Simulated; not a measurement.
# Ti2C2, a composed functional: a self-consistent calculation at fixed positions

Program: an electronic-structure code (development build), plane waves with its own PAW datasets. The cell is strained, with displaced atoms. It was generated, and needn't be a real material.

## Input

Lengths are in Å, energies in eV and positions fractional. Keys for the starting density, mixing and convergence are left out.

```yaml
crystal:
  lattice:
    - [-4.275715, 2.217647, 2.182639]
    - [2.145858, -0.060786, 2.259426]
    - [2.088067, 2.121061, -0.002995]
  atoms:
    - { symbol: Ti, position: [0.255516, 0.770235, 0.744559] }
    - { symbol: Ti, position: [0.743794, 0.251821, 0.202982] }
    - { symbol: C, position: [0.998431, 0.990526, 0.00163] }
    - { symbol: C, position: [0.503924, 0.495945, 0.514223] }
kpoints:
  mp_grid: { grid: [2, 4, 5], shift: [0, 0, 0] }
magnetization:
  spin_polarized: false
scf:
  occupations: { method: cold, width: 0.0618 }
hamiltonian:
  pseudopotentials: { kind: paw }
  xc: { exchange: pbe, correlation: pbe, exx: { coeff: 0.119 } }
basis:
  ecutwfc: 420
```

## Result

The hybrid ran on the mesh above. Its free energy and density were then corrected to a 4×7×7 mesh, by adding the change that a PBE run showed between the two meshes.

- Free energy: -5504.1156 eV per cell, -1376.0289 eV per atom (its zero depends on the PAW datasets)
- Valence electrons: 32
- k-points at the start of the run: 22
- Spin: not polarised

Electrons near each atom are the smooth valence density's integral over a sphere (radii in Å: Ti 1.40, C 1.06). The spheres may overlap, only waves up to 11 Å⁻¹ are summed, and the values aren't ionic charges.

| Atom | Electrons |
|---|---|
| Ti 1 | 11.44 |
| Ti 2 | 11.53 |
| C 3 | 3.88 |
| C 4 | 3.96 |

Long-wave Fourier components of the smooth valence density, as its integral over the cell times exp(-iG·r), in electrons:

| h k l | d, Å | Re | Im |
|---|---|---|---|
| 1 0 0 | 5.024 | -0.72 | 0.12 |
| 0 1 0 | 2.716 | 0.76 | 0.01 |
| 0 0 1 | 2.592 | 1.65 | 0.44 |
| 1 -1 0 | 2.573 | -8.64 | -1.12 |
| 1 -1 -1 | 2.561 | -1.93 | 0.01 |
| 2 0 0 | 2.512 | -8.49 | -0.12 |
| 1 0 -1 | 2.481 | -8.23 | 2.16 |
| 0 1 1 | 2.477 | -8.17 | -1.19 |
| 1 1 0 | 2.240 | 14.1 | -0.61 |
| 1 0 1 | 2.159 | 13.1 | 1.51 |
| 2 -1 -1 | 2.126 | 12.9 | -0.93 |
| 2 -1 0 | 2.017 | 0.14 | 0.06 |
| 1 1 1 | 1.989 | 2.11 | 0.39 |
| 2 0 -1 | 1.979 | -0.55 | 0.06 |

This state isn't known to be the ground state.
